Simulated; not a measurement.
# Se4Br2Ni2, PBE: a self-consistent calculation at fixed positions

Program: an electronic-structure code (development build), plane waves with its own PAW datasets. The cell is a known structure type with other elements put in, then strained and with its atoms displaced. It was generated, and needn't be a real material.

## Input

Lengths are in Å, energies in eV and positions fractional. Keys for the starting density, mixing and convergence are left out.

```yaml
crystal:
  lattice:
    - [0.024892, 5.52942, 0.005614]
    - [6.128002, -2.737567, -0.02917]
    - [3.470154, 0.008807, -6.430532]
  atoms:
    - { symbol: Se, position: [0.509261, 0.031105, 0.728112] }
    - { symbol: Se, position: [0.4548, 0.921671, 0.300205] }
    - { symbol: Br, position: [0.163948, 0.348703, 0.35953] }
    - { symbol: Br, position: [0.794949, 0.667468, 0.61437] }
    - { symbol: Ni, position: [0.220377, 0.000377, 0.002268], spin: 2, spin_axis: [0.88743, -0.46028, -0.02456] }
    - { symbol: Ni, position: [0.761701, 0.989023, 0.993729], spin: 2, spin_axis: [-0.74486, 0.4779, -0.46561] }
    - { symbol: Se, position: [0.182997, 0.368252, 0.9344] }
    - { symbol: Se, position: [0.817039, 0.659894, 0.084824] }
kpoints:
  mp_grid: { grid: [4, 4, 3], shift: [0.5, 0.5, 0.0] }
magnetization:
  noncollinear: true
  spin_orbit: false
scf:
  occupations: { method: fermi_dirac }
hamiltonian:
  pseudopotentials: { kind: paw }
  xc: pbe
basis:
  ecutwfc: 420
```

## Result

- Free energy: -39120.3116 eV per cell, -4890.0390 eV per atom (its zero depends on the PAW datasets)
- Energy extrapolated to zero smearing: -39120.1327 eV per cell
- Valence electrons: 114
- k-points at the start of the run: 24
- Spin: spinor wavefunctions, with every site's spin moment under 0.01 μB

Electrons near each atom are the smooth valence density's integral over a sphere (radii in Å: Se 1.40, Br 1.40, Ni 1.38). The spheres may overlap, only waves up to 11 Å⁻¹ are summed, and the values aren't ionic charges.

| Atom | Electrons |
|---|---|
| Se 1 | 14.73 |
| Se 2 | 14.63 |
| Br 3 | 5.84 |
| Br 4 | 5.86 |
| Ni 5 | 17.61 |
| Ni 6 | 17.70 |
| Se 7 | 14.68 |
| Se 8 | 14.92 |

Long-wave Fourier components of the smooth valence density, as its integral over the cell times exp(-iG·r), in electrons:

| h k l | d, Å | Re | Im |
|---|---|---|---|
| 0 0 1 | 6.416 | 44.6 | -1.19 |
| 0 1 1 | 5.678 | 28.5 | 2.36 |
| 0 1 0 | 5.391 | 35.8 | 6.78 |
| 1 0 0 | 4.938 | -7.29 | -2.21 |
| 1 -1 0 | 4.902 | -3.03 | 3.15 |
| 1 0 1 | 4.403 | 16.3 | -2.82 |
| 1 -1 -1 | 4.388 | 19.4 | 2.44 |
| 0 1 2 | 3.622 | 18.4 | 1.70 |
| 1 0 -1 | 3.557 | 15.1 | 2.08 |
| 1 -1 1 | 3.539 | 15.2 | -0.56 |
| 0 1 -1 | 3.402 | 2.24 | -2.63 |
| 1 1 1 | 3.295 | -21.2 | 3.20 |
| 1 -2 -1 | 3.267 | -16.6 | -3.92 |
| 0 0 2 | 3.208 | 20.8 | 2.68 |

This state isn't known to be the ground state.
